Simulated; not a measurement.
# KF3Ta, a composed functional: a self-consistent calculation at fixed positions

Program: an electronic-structure code (development build), plane waves with its own PAW datasets. The cell is a known structure type with other elements put in, then strained and with its atoms displaced. It was generated, and needn't be a real material.

## Input

Lengths are in Å, energies in eV and positions fractional. Keys for the starting density, mixing and convergence are left out.

```yaml
crystal:
  lattice:
    - [4.03643, -0.06097, -0.031144]
    - [-0.06097, 3.967951, -0.003761]
    - [-0.031144, -0.003761, 4.066867]
  atoms:
    - { symbol: K, position: [0.989175, 0.054197, 0.991745] }
    - { symbol: F, position: [0.475733, 0.53143, 0.949032] }
    - { symbol: F, position: [0.977189, 0.488778, 0.485685] }
    - { symbol: F, position: [0.48958, 0.013379, 0.469886] }
    - { symbol: Ta, position: [0.451521, 0.486439, 0.501846] }
kpoints:
  mp_grid: { grid: [5, 5, 5], shift: [0.0, 0.0, 0.0] }
magnetization:
  spin_polarized: false
scf:
  occupations: { method: fermi_dirac }
  lower_state_search: "off"
hamiltonian:
  pseudopotentials: { kind: paw }
  xc: { exchange: r2scan, correlation: pbesol }
basis:
  ecutwfc: 500
```

## Result

- Free energy: -13935.6801 eV per cell, -2787.1360 eV per atom (its zero depends on the PAW datasets)
- Energy extrapolated to zero smearing: -13935.6153 eV per cell
- Valence electrons: 43
- k-points at the start of the run: 63
- Spin: not polarised

Electrons near each atom are the smooth valence density's integral over a sphere (radii in Å: K 1.40, F 0.96, Ta 1.40). The spheres may overlap, only waves up to 11 Å⁻¹ are summed, and the values aren't ionic charges.

| Atom | Electrons |
|---|---|
| K 1 | 7.94 |
| F 2 | 6.90 |
| F 3 | 6.88 |
| F 4 | 6.89 |
| Ta 5 | 12.38 |

Long-wave Fourier components of the smooth valence density, as its integral over the cell times exp(-iG·r), in electrons:

| h k l | d, Å | Re | Im |
|---|---|---|---|
| 0 0 1 | 4.066 | -8.84 | 0.62 |
| 1 0 0 | 4.035 | -8.19 | -2.66 |
| 0 1 0 | 3.967 | -8.77 | -2.57 |
| 1 0 -1 | 2.886 | 5.65 | 2.03 |
| 1 -1 0 | 2.873 | 5.17 | 3.99 |
| 0 1 -1 | 2.843 | 6.23 | 2.75 |
| 1 0 1 | 2.842 | 6.04 | 0.09 |
| 0 1 1 | 2.836 | 5.65 | -1.24 |
| 1 1 0 | 2.786 | 5.01 | -0.19 |
| 1 -1 -1 | 2.357 | 12.9 | 0.07 |
| 1 -1 1 | 2.336 | 11.3 | 5.91 |
| 1 1 -1 | 2.312 | 12.7 | -5.08 |
| 1 1 1 | 2.286 | 12.5 | 0.85 |
| 0 0 2 | 2.033 | 17.7 | 4.93 |

This state isn't known to be the ground state.
